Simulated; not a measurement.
# NpO2, PBE +U with spin-orbit coupling: a self-consistent calculation at fixed positions

Program: an electronic-structure code (development build), plane waves with its own PAW datasets. The cell is a known structure type with other elements put in, at an estimated volume. It was generated, and needn't be a real material.

## Input

Lengths are in Å, energies in eV and positions fractional. Keys for the starting density, mixing and convergence are left out.

```yaml
crystal:
  lattice:
    - [0.0, 2.73148974, 2.73148974]
    - [2.73148974, 0.0, 2.73148974]
    - [2.73148974, 2.73148974, 0.0]
  atoms:
    - { symbol: Np, position: [0.0, 0.0, 0.0] }
    - { symbol: O, position: [0.25, 0.25, 0.25] }
    - { symbol: O, position: [0.75, 0.75, 0.75] }
kpoints:
  mp_grid: { grid: [6, 6, 6], shift: [0.0, 0.0, 0.0] }
magnetization:
  noncollinear: true
  spin_orbit: true
scf:
  occupations: { method: fermi_dirac, width: 0.0469 }
hamiltonian:
  pseudopotentials: { kind: paw_fr }
  xc: pbe
  hubbard:
    projectors: all-electron-ortho-atomic
    sites: [{ species: Np, l: f, u: 5.54, j: 0.47 }]
basis:
  ecutwfc: 420
```

## Result

- Free energy: -15792.1278 eV per cell, -5264.0426 eV per atom (its zero depends on the PAW datasets)
- Energy extrapolated to zero smearing: -15792.1183 eV per cell
- Valence electrons: 27
- k-points at the start of the run: 112 (the crystal's symmetry wasn't imposed)
- Spin: spinor wavefunctions, with every site's spin moment under 0.01 μB

Electrons near each atom are the smooth valence density's integral over a sphere (radii in Å: Np 1.40, O 0.95). The spheres may overlap, only waves up to 11 Å⁻¹ are summed, and the values aren't ionic charges.

| Atom | Electrons |
|---|---|
| Np 1 | 12.01 |
| O 2 | 5.73 |
| O 3 | 5.73 |

Eigenvalues of the Hubbard occupation matrices (spin and orbital together):

- Np 1 5f: 0.03 0.03 0.03 0.03 0.03 0.03 0.03 0.03 0.12 0.12 0.63 0.63 0.99 0.99

Long-wave Fourier components of the smooth valence density, as the integral over the cell of the density times exp(-iG·r), in electrons:

| h k l | d, Å | Re | Im |
|---|---|---|---|
| 0 0 1 | 3.154 | 6.97 | 0.00 |
| 0 1 0 | 3.154 | 6.97 | 0.00 |
| 1 0 0 | 3.154 | 6.97 | 0.00 |
| 1 1 1 | 3.154 | 6.95 | 0.00 |
| 0 1 1 | 2.732 | -2.88 | 0.00 |
| 1 0 1 | 2.732 | -2.88 | 0.00 |
| 1 1 0 | 2.732 | -2.88 | 0.00 |
| 0 1 -1 | 1.931 | 8.37 | 0.00 |
| 1 0 -1 | 1.931 | 8.37 | 0.00 |
| 1 1 2 | 1.931 | 8.38 | 0.00 |
| 1 2 1 | 1.931 | 8.38 | 0.00 |
| 1 -1 0 | 1.931 | 8.37 | 0.00 |
| 2 1 1 | 1.931 | 8.38 | 0.00 |
| 0 1 2 | 1.647 | 1.44 | 0.00 |

A later search on this cell and these settings reached a state 866 meV per atom lower, so the state above isn't the ground state. An open f shell has many self-consistent states, and a run often ends in a higher one.
